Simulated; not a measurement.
# Al2Au4, a composed functional: a self-consistent calculation at fixed positions

Program: an electronic-structure code (development build), plane waves with its own PAW datasets. The cell is a known structure type with other elements put in, at an estimated volume. It was generated, and needn't be a real material.

## Input

Lengths are in Å, energies in eV and positions fractional. Keys for the starting density, mixing and convergence are left out.

```yaml
crystal:
  lattice:
    - [3.16829, 0.0, 0.0]
    - [0.0, 5.486964, 0.0]
    - [0.0, 0.0, 5.062608]
  atoms:
    - { symbol: Al, position: [0.0, 0.0, 0.0] }
    - { symbol: Al, position: [0.5, 0.5, 0.5] }
    - { symbol: Au, position: [0.0, 0.351, 0.242] }
    - { symbol: Au, position: [0.5, 0.149, 0.742] }
    - { symbol: Au, position: [0.0, 0.649, 0.758] }
    - { symbol: Au, position: [0.5, 0.851, 0.258] }
kpoints:
  mp_grid: { grid: [6, 4, 4], shift: [0.5, 0.5, 0.5] }
magnetization:
  spin_polarized: false
scf:
  occupations: { method: fermi_dirac }
  lower_state_search: "off"
hamiltonian:
  pseudopotentials: { kind: paw }
  xc: { exchange: r2scan, correlation: pbe }
basis:
  ecutwfc: 500
```

## Result

- Free energy: -53721.4738 eV per cell, -8953.5790 eV per atom (its zero depends on the PAW datasets)
- Energy extrapolated to zero smearing: -53721.4409 eV per cell
- Valence electrons: 82
- k-points at the start of the run: 12
- Spin: not polarised

Electrons near each atom are the smooth valence density's integral over a sphere (radii in Å: Al 1.40, Au 1.40). The spheres may overlap, only waves up to 11 Å⁻¹ are summed, and the values aren't ionic charges.

| Atom | Electrons |
|---|---|
| Al 1 | 4.24 |
| Al 2 | 4.24 |
| Au 3 | 18.35 |
| Au 4 | 18.35 |
| Au 5 | 18.35 |
| Au 6 | 18.35 |

Long-wave Fourier components of the smooth valence density, as its integral over the cell times exp(-iG·r), in electrons:

| h k l | d, Å | Re | Im |
|---|---|---|---|
| 0 1 1 | 3.721 | 0.49 | 0.00 |
| 0 1 -1 | 3.721 | 0.49 | 0.00 |
| 1 1 0 | 2.744 | -24.8 | 0.00 |
| 1 -1 0 | 2.744 | -24.8 | 0.00 |
| 0 2 0 | 2.744 | -12.0 | 0.00 |
| 1 0 1 | 2.686 | 2.61 | 0.00 |
| 1 0 -1 | 2.686 | 2.61 | 0.00 |
| 0 0 2 | 2.531 | -38.9 | 0.00 |
| 1 1 1 | 2.412 | -30.0 | 0.00 |
| 1 1 -1 | 2.412 | 30.0 | 0.00 |
| 1 -1 1 | 2.412 | 30.0 | 0.00 |
| 1 -1 -1 | 2.412 | -30.0 | 0.00 |
| 0 2 1 | 2.412 | 35.5 | 0.00 |
| 0 2 -1 | 2.412 | -35.5 | 0.00 |

This state isn't known to be the ground state.
